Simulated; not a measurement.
# BaSi2O5Cu, PBE: a self-consistent calculation at fixed positions

Program: an electronic-structure code (development build), plane waves with its own PAW datasets. The cell is a known structure type with other elements put in, at an estimated volume. It was generated, and needn't be a real material.

## Input

Lengths are in Å, energies in eV and positions fractional. Keys for the starting density, mixing and convergence are left out.

```yaml
crystal:
  lattice:
    - [3.464297, 4.895957, 0.0]
    - [3.464297, -4.895957, 0.0]
    - [0.453783, 0.0, -4.21829]
  atoms:
    - { symbol: Ba, position: [0.0, 0.0, 0.0] }
    - { symbol: Si, position: [0.4879, 0.8705, 0.6] }
    - { symbol: Si, position: [0.1295, 0.5121, 0.4] }
    - { symbol: O, position: [0.238, 0.762, 0.5] }
    - { symbol: O, position: [0.5411, 0.0853, 0.757] }
    - { symbol: O, position: [0.9147, 0.4589, 0.243] }
    - { symbol: O, position: [0.6666, 0.7608, 0.535] }
    - { symbol: O, position: [0.2392, 0.3334, 0.465] }
    - { symbol: Cu, position: [0.5898, 0.4102, 0.5] }
kpoints:
  mp_grid: { grid: [3, 3, 4], shift: [0.5, 0.5, 0.0] }
magnetization:
  spin_polarized: false
scf:
  occupations: { method: fermi_dirac }
  lower_state_search: "off"
hamiltonian:
  pseudopotentials: { kind: paw }
  xc: pbe
basis:
  ecutwfc: 420
```

## Result

- Free energy: -16684.7874 eV per cell, -1853.8653 eV per atom (its zero depends on the PAW datasets)
- Energy extrapolated to zero smearing: -16684.7639 eV per cell
- Valence electrons: 67
- k-points at the start of the run: 14
- Spin: not polarised

Electrons near each atom are the smooth valence density's integral over a sphere (radii in Å: Ba 1.40, Si 1.40, O 0.95, Cu 1.40). The spheres may overlap, only waves up to 11 Å⁻¹ are summed, and the values aren't ionic charges.

| Atom | Electrons |
|---|---|
| Ba 1 | 7.28 |
| Si 2 | 8.63 |
| Si 3 | 8.63 |
| O 4 | 6.12 |
| O 5 | 5.92 |
| O 6 | 5.92 |
| O 7 | 5.94 |
| O 8 | 5.94 |
| Cu 9 | 18.65 |

Long-wave Fourier components of the smooth valence density, as its integral over the cell times exp(-iG·r), in electrons:

| h k l | d, Å | Re | Im |
|---|---|---|---|
| 0 1 0 | 5.634 | -11.3 | -5.30 |
| 1 0 0 | 5.634 | -11.3 | 5.30 |
| 1 -1 0 | 4.896 | 3.29 | -9.96 |
| 0 0 1 | 4.218 | -28.9 | 0.00 |
| 0 1 1 | 3.528 | 18.2 | 12.9 |
| 1 0 1 | 3.528 | 18.2 | -12.9 |
| 1 1 0 | 3.444 | 7.10 | 0.00 |
| 0 1 -1 | 3.243 | 19.7 | -8.67 |
| 1 0 -1 | 3.243 | 19.7 | 8.67 |
| 1 -1 1 | 3.196 | -4.74 | 7.71 |
| 1 -1 -1 | 3.196 | -4.74 | 7.71 |
| 1 -2 0 | 2.950 | 4.89 | 14.3 |
| 2 -1 0 | 2.950 | 4.89 | 14.3 |
| 1 1 1 | 2.820 | -11.9 | 0.00 |

This state isn't known to be the ground state.
